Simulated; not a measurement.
# Hf2S2Br2, r2SCAN: a self-consistent calculation at fixed positions

Program: an electronic-structure code (development build), plane waves with its own PAW datasets. The cell is a known structure type with other elements put in, at an estimated volume. It was generated, and needn't be a real material.

## Input

Lengths are in Å, energies in eV and positions fractional. Keys for the starting density, mixing and convergence are left out.

```yaml
crystal:
  lattice:
    - [4.126555, 0.0, 0.0]
    - [0.0, 4.126555, 0.0]
    - [0.0, 0.0, 7.767814]
  atoms:
    - { symbol: Hf, position: [0.0, 0.5, 0.16] }
    - { symbol: Hf, position: [0.5, 0.0, 0.84] }
    - { symbol: S, position: [0.0, 0.0, 0.0] }
    - { symbol: S, position: [0.5, 0.5, 0.0] }
    - { symbol: Br, position: [0.0, 0.5, 0.64] }
    - { symbol: Br, position: [0.5, 0.0, 0.36] }
kpoints:
  mp_grid: { grid: [4, 4, 3], shift: [0.5, 0.5, 0.0] }
magnetization:
  spin_polarized: false
scf:
  occupations: { method: fermi_dirac }
  lower_state_search: "off"
hamiltonian:
  pseudopotentials: { kind: paw }
  xc: r2scan
basis:
  ecutwfc: 500
```

## Result

- Free energy: -38868.9402 eV per cell, -6478.1567 eV per atom (its zero depends on the PAW datasets)
- Energy extrapolated to zero smearing: -38868.8376 eV per cell
- Valence electrons: 78
- k-points at the start of the run: 6
- Spin: not polarised

Electrons near each atom are the smooth valence density's integral over a sphere (radii in Å: Hf 1.40, S 1.32, Br 1.40). The spheres may overlap, only waves up to 11 Å⁻¹ are summed, and the values aren't ionic charges.

| Atom | Electrons |
|---|---|
| Hf 1 | 24.18 |
| Hf 2 | 24.18 |
| S 3 | 5.92 |
| S 4 | 5.92 |
| Br 5 | 6.06 |
| Br 6 | 6.06 |

Long-wave Fourier components of the smooth valence density, as its integral over the cell times exp(-iG·r), in electrons:

| h k l | d, Å | Re | Im |
|---|---|---|---|
| 0 0 1 | 7.768 | 28.7 | 0.00 |
| 0 0 2 | 3.884 | -10.7 | 0.00 |
| 0 1 1 | 3.644 | 0.00 | 26.6 |
| 0 1 -1 | 3.644 | 0.00 | -26.6 |
| 1 0 1 | 3.644 | 0.00 | -26.6 |
| 1 0 -1 | 3.644 | 0.00 | 26.6 |
| 1 1 0 | 2.918 | -34.4 | 0.00 |
| 1 -1 0 | 2.918 | -34.4 | 0.00 |
| 0 1 2 | 2.828 | 0.00 | 35.4 |
| 0 1 -2 | 2.828 | 0.00 | -35.4 |
| 1 0 2 | 2.828 | 0.00 | -35.4 |
| 1 0 -2 | 2.828 | 0.00 | 35.4 |
| 1 1 1 | 2.732 | -10.0 | 0.00 |
| 1 1 -1 | 2.732 | -10.0 | 0.00 |

This state isn't known to be the ground state.
